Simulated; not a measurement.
# Ag3Tb3Ge3, PBE +U: a self-consistent calculation at fixed positions

Program: an electronic-structure code (development build), plane waves with its own PAW datasets. The cell is strained, with displaced atoms. It was generated, and needn't be a real material.

## Input

Lengths are in Å, energies in eV and positions fractional. Keys for the starting density, mixing and convergence are left out.

```yaml
crystal:
  lattice:
    - [6.945427, 0.04327, 0.221142]
    - [-3.435241, 5.997374, -0.278813]
    - [0.127992, -0.112438, 3.91577]
  atoms:
    - { symbol: Ag, position: [0.992592, 0.004556, 0.982026] }
    - { symbol: Tb, position: [0.604326, 0.005087, 0.018341], spin: 6.0 }
    - { symbol: Tb, position: [0.409527, 0.411002, 0.983614], spin: 6.0 }
    - { symbol: Tb, position: [0.999246, 0.576111, 0.988867], spin: 6.0 }
    - { symbol: Ge, position: [0.231452, 0.999408, 0.510301] }
    - { symbol: Ge, position: [0.755241, 0.770102, 0.502721] }
    - { symbol: Ge, position: [0.985399, 0.243909, 0.486987] }
    - { symbol: Ag, position: [0.343637, 0.677437, 0.514522] }
    - { symbol: Ag, position: [0.674962, 0.338857, 0.521206] }
kpoints:
  mp_grid: { grid: [3, 3, 5], shift: [0.5, 0.5, 0.5] }
magnetization:
  spin_polarized: true
scf:
  occupations: { method: fermi_dirac }
hamiltonian:
  pseudopotentials: { kind: paw }
  xc: pbe
  hubbard: { projectors: atomic, sites: [{ species: Tb, l: f, u_eff: 5.91 }] }
basis:
  ecutwfc: 420
```

## Result

- Free energy: -65487.4846 eV per cell, -7276.3872 eV per atom (its zero depends on the PAW datasets)
- Energy extrapolated to zero smearing: -65487.4095 eV per cell
- Valence electrons: 156
- k-points at the start of the run: 23
- Spin: collinear
- Total spin moment of the cell: about 18.9 μB

Electrons near each atom are the smooth valence density's integral over a sphere (radii in Å: Ag 1.40, Tb 1.40, Ge 1.40). The spheres may overlap, only waves up to 11 Å⁻¹ are summed, and the values aren't ionic charges. The spin moments are the program's own, from other spheres that don't overlap.

| Atom | Electrons | Spin moment, μB |
|---|---|---|
| Ag 1 | 18.63 | 0.00 |
| Tb 2 | 16.96 | 6.08 |
| Tb 3 | 16.90 | 6.07 |
| Tb 4 | 16.89 | 6.08 |
| Ge 5 | 13.10 | -0.01 |
| Ge 6 | 13.17 | -0.02 |
| Ge 7 | 13.22 | -0.02 |
| Ag 8 | 18.47 | 0.02 |
| Ag 9 | 18.51 | 0.02 |

Long-wave Fourier components of the smooth valence density, as its integral over the cell times exp(-iG·r), in electrons:

| h k l | d, Å | Re | Im |
|---|---|---|---|
| 1 0 0 | 6.046 | 3.77 | 4.27 |
| 0 1 0 | 6.011 | 3.07 | -1.36 |
| 1 -1 0 | 5.967 | 1.44 | 4.74 |
| 0 0 1 | 3.905 | -6.75 | 5.77 |
| 1 1 0 | 3.493 | 18.0 | 3.52 |
| 2 -1 0 | 3.467 | 10.8 | -6.84 |
| 1 -2 0 | 3.447 | 20.3 | 6.02 |
| 1 -1 1 | 3.402 | 10.8 | 3.43 |
| 0 1 -1 | 3.364 | 5.74 | 0.26 |
| 1 0 1 | 3.323 | 8.91 | 0.00 |
| 1 0 -1 | 3.239 | 5.87 | -0.35 |
| 0 1 1 | 3.192 | 4.97 | -4.81 |
| 1 -1 -1 | 3.148 | 4.37 | -0.48 |
| 2 0 0 | 3.023 | 9.89 | 2.21 |

This state isn't known to be the ground state. An open f shell has many self-consistent states, and a run often ends in a higher one.
